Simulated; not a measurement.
# Cs2Cu6S4, a composed functional: a self-consistent calculation at fixed positions

Program: an electronic-structure code (development build), plane waves with its own PAW datasets. The cell is disordered. It was generated, and needn't be a real material.

## Input

Lengths are in Å, energies in eV and positions fractional. Keys for the starting density, mixing and convergence are left out.

```yaml
crystal:
  lattice:
    - [6.855684, -1.402054, 0.702427]
    - [0.695297, 6.676329, 0.801092]
    - [0.912779, 1.104648, 5.345367]
  atoms:
    - { symbol: Cs, position: [0.314814, 0.374766, 0.097651] }
    - { symbol: Cs, position: [0.831947, 0.593472, 0.17026] }
    - { symbol: Cu, position: [0.940675, 0.191675, 0.580157] }
    - { symbol: Cu, position: [0.92886, 0.828349, 0.554822] }
    - { symbol: Cu, position: [0.493364, 0.873301, 0.396414] }
    - { symbol: Cu, position: [0.681687, 0.156995, 0.978918] }
    - { symbol: Cu, position: [0.217481, 0.872736, 0.171358] }
    - { symbol: Cu, position: [0.259959, 0.113397, 0.703352] }
    - { symbol: S, position: [0.158542, 0.474964, 0.585263] }
    - { symbol: S, position: [0.707783, 0.513242, 0.731671] }
    - { symbol: S, position: [0.198093, 0.74261, 0.721181] }
    - { symbol: S, position: [0.936952, 0.103503, 0.17655] }
kpoints:
  mp_grid: { grid: [3, 3, 4], shift: [0.5, 0.5, 0.5] }
magnetization:
  spin_polarized: false
scf:
  occupations: { method: fermi_dirac }
  lower_state_search: "off"
hamiltonian:
  pseudopotentials: { kind: paw }
  xc: { exchange: r2scan, correlation: pbe }
basis:
  ecutwfc: 500
```

## Result

- Free energy: -54775.3122 eV per cell, -4564.6093 eV per atom (its zero depends on the PAW datasets)
- Energy extrapolated to zero smearing: -54775.2777 eV per cell
- Valence electrons: 156
- k-points at the start of the run: 18
- Spin: not polarised

Electrons near each atom are the smooth valence density's integral over a sphere (radii in Å: Cs 1.40, Cu 1.40, S 1.32). The spheres may overlap, only waves up to 11 Å⁻¹ are summed, and the values aren't ionic charges.

| Atom | Electrons |
|---|---|
| Cs 1 | 6.86 |
| Cs 2 | 6.85 |
| Cu 3 | 18.47 |
| Cu 4 | 18.76 |
| Cu 5 | 18.31 |
| Cu 6 | 18.50 |
| Cu 7 | 18.32 |
| Cu 8 | 18.32 |
| S 9 | 5.48 |
| S 10 | 5.50 |
| S 11 | 5.52 |
| S 12 | 5.40 |

Long-wave Fourier components of the smooth valence density, as the integral over the cell of the density times exp(-iG·r), in electrons:

| h k l | d, Å | Re | Im |
|---|---|---|---|
| 1 0 0 | 6.765 | 18.4 | -8.09 |
| 0 1 0 | 6.292 | 45.9 | -1.40 |
| 1 -1 0 | 5.054 | -11.3 | -7.68 |
| 0 0 1 | 5.046 | -20.0 | 5.94 |
| 0 1 1 | 4.876 | 16.1 | -20.1 |
| 1 0 1 | 4.670 | -22.5 | 17.4 |
| 1 1 0 | 4.261 | 11.1 | -13.0 |
| 1 1 1 | 4.204 | 11.8 | 12.5 |
| 1 -1 -1 | 3.747 | -24.4 | -34.8 |
| 1 0 -1 | 3.618 | -16.5 | -11.7 |
| 1 -1 1 | 3.418 | -14.7 | 4.41 |
| 0 1 -1 | 3.390 | -34.8 | -13.9 |
| 2 0 0 | 3.383 | -11.9 | 9.68 |
| 0 2 1 | 3.239 | 45.8 | -24.6 |

This state isn't known to be the ground state.
